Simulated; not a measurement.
# TeYb, PBEsol: a self-consistent calculation at fixed positions

Program: an electronic-structure code (development build), plane waves with its own PAW datasets. The cell is strained, with displaced atoms. It was generated, and needn't be a real material.

## Input

Lengths are in Å, energies in eV and positions fractional. Keys for the starting density, mixing and convergence are left out.

```yaml
crystal:
  lattice:
    - [0.032793, 3.173707, 3.176882]
    - [3.188141, 0.007683, 3.201992]
    - [3.129654, 3.14033, 0.06617]
  atoms:
    - { symbol: Te, position: [0.000188, 0.999982, 0.013186], spin: 0.0 }
    - { symbol: Yb, position: [0.508913, 0.485294, 0.496787], spin: 1.0 }
kpoints:
  mp_grid: { grid: [5, 5, 5], shift: [0.5, 0.0, 0.0] }
magnetization:
  spin_polarized: true
scf:
  occupations: { method: fermi_dirac }
  lower_state_search: "off"
hamiltonian:
  pseudopotentials: { kind: paw }
  xc: pbesol
basis:
  ecutwfc: 420
```

## Result

- Free energy: -20581.0929 eV per cell, -10290.5465 eV per atom (its zero depends on the PAW datasets)
- Energy extrapolated to zero smearing: -20581.0619 eV per cell
- Valence electrons: 40
- k-points at the start of the run: 63
- Spin: collinear, with every site's spin moment under 0.01 μB

Electrons near each atom are the smooth valence density's integral over a sphere (radii in Å: Te 1.40, Yb 1.40). The spheres may overlap, only waves up to 11 Å⁻¹ are summed, and the values aren't ionic charges.

| Atom | Electrons |
|---|---|
| Te 1 | 14.25 |
| Yb 2 | 22.02 |

Long-wave Fourier components of the smooth valence density, as the integral over the cell of the density times exp(-iG·r), in electrons:

| h k l | d, Å | Re | Im |
|---|---|---|---|
| 1 1 1 | 3.679 | -7.22 | -1.97 |
| 0 1 0 | 3.667 | -7.13 | -1.69 |
| 1 0 0 | 3.628 | -7.17 | 1.01 |
| 0 0 1 | 3.577 | -7.24 | -1.27 |
| 1 1 0 | 3.155 | 26.8 | 0.61 |
| 1 0 1 | 3.153 | 26.7 | -1.43 |
| 0 1 1 | 3.141 | 26.5 | 1.09 |
| 1 2 1 | 2.259 | 20.2 | 1.42 |
| 2 1 1 | 2.245 | 20.3 | -0.58 |
| 1 -1 0 | 2.235 | 20.1 | -1.98 |
| 1 1 2 | 2.216 | 19.9 | -0.11 |
| 0 1 -1 | 2.216 | 20.0 | 1.52 |
| 1 0 -1 | 2.195 | 19.8 | -0.45 |
| 2 2 1 | 1.923 | -5.85 | -1.55 |

This state isn't known to be the ground state.
